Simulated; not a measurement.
# Si4As8, PBEsol with spin-orbit coupling: a self-consistent calculation at fixed positions

Program: an electronic-structure code (development build), plane waves with its own PAW datasets. The cell is strained, with displaced atoms. It was generated, and needn't be a real material.

## Input

Lengths are in Å, energies in eV and positions fractional. Keys for the starting density, mixing and convergence are left out.

```yaml
crystal:
  lattice:
    - [6.180219, 0.001923, 0.083433]
    - [0.001923, 6.088817, 0.143089]
    - [0.083433, 0.143089, 5.991238]
  atoms:
    - { symbol: Si, position: [0.990248, 0.94339, 0.003501] }
    - { symbol: Si, position: [0.495587, 0.003916, 0.505146] }
    - { symbol: Si, position: [0.508041, 0.499676, 0.030102] }
    - { symbol: Si, position: [0.973768, 0.477543, 0.423383] }
    - { symbol: As, position: [0.414485, 0.41912, 0.363814] }
    - { symbol: As, position: [0.104826, 0.596781, 0.884887] }
    - { symbol: As, position: [0.896217, 0.127183, 0.643398] }
    - { symbol: As, position: [0.624598, 0.893708, 0.102058] }
    - { symbol: As, position: [0.58941, 0.597469, 0.624519] }
    - { symbol: As, position: [0.890242, 0.367769, 0.072939] }
    - { symbol: As, position: [0.098514, 0.93406, 0.302689] }
    - { symbol: As, position: [0.347578, 0.117064, 0.868996] }
kpoints:
  mp_grid: { grid: [3, 3, 3], shift: [0.5, 0.5, 0.5] }
magnetization:
  noncollinear: true
  spin_orbit: true
scf:
  occupations: { method: fermi_dirac }
hamiltonian:
  pseudopotentials: { kind: paw_fr }
  xc: pbesol
basis:
  ecutwfc: 420
```

## Result

- Free energy: -40986.2644 eV per cell, -3415.5220 eV per atom (its zero depends on the PAW datasets)
- Energy extrapolated to zero smearing: -40986.2106 eV per cell
- Valence electrons: 136
- k-points at the start of the run: 14
- Spin: spinor wavefunctions, with every site's spin moment under 0.01 μB

Electrons near each atom are the smooth valence density's integral over a sphere (radii in Å: Si 1.40, As 1.40). The spheres may overlap, only waves up to 11 Å⁻¹ are summed, and the values aren't ionic charges.

| Atom | Electrons |
|---|---|
| Si 1 | 4.31 |
| Si 2 | 3.12 |
| Si 3 | 3.64 |
| Si 4 | 3.18 |
| As 5 | 14.45 |
| As 6 | 14.32 |
| As 7 | 14.03 |
| As 8 | 14.14 |
| As 9 | 14.17 |
| As 10 | 14.47 |
| As 11 | 14.37 |
| As 12 | 14.05 |

Long-wave Fourier components of the smooth valence density, as its integral over the cell times exp(-iG·r), in electrons:

| h k l | d, Å | Re | Im |
|---|---|---|---|
| 1 0 0 | 6.178 | 2.44 | 0.15 |
| 0 1 0 | 6.084 | -0.78 | -5.36 |
| 0 0 1 | 5.985 | 11.2 | 0.03 |
| 0 1 1 | 4.371 | 7.58 | -2.11 |
| 1 0 1 | 4.359 | 8.41 | -0.95 |
| 1 -1 0 | 4.336 | 7.73 | 3.97 |
| 1 1 0 | 4.334 | 6.49 | -6.53 |
| 1 0 -1 | 4.241 | 9.85 | -1.73 |
| 0 1 -1 | 4.169 | -0.09 | 4.95 |
| 1 1 1 | 3.602 | -26.4 | -4.90 |
| 1 -1 -1 | 3.536 | -27.3 | 3.67 |
| 1 -1 1 | 3.487 | -32.8 | -6.86 |
| 1 1 -1 | 3.425 | -34.0 | 6.73 |
| 2 0 0 | 3.089 | 20.8 | -0.08 |

This state isn't known to be the ground state.
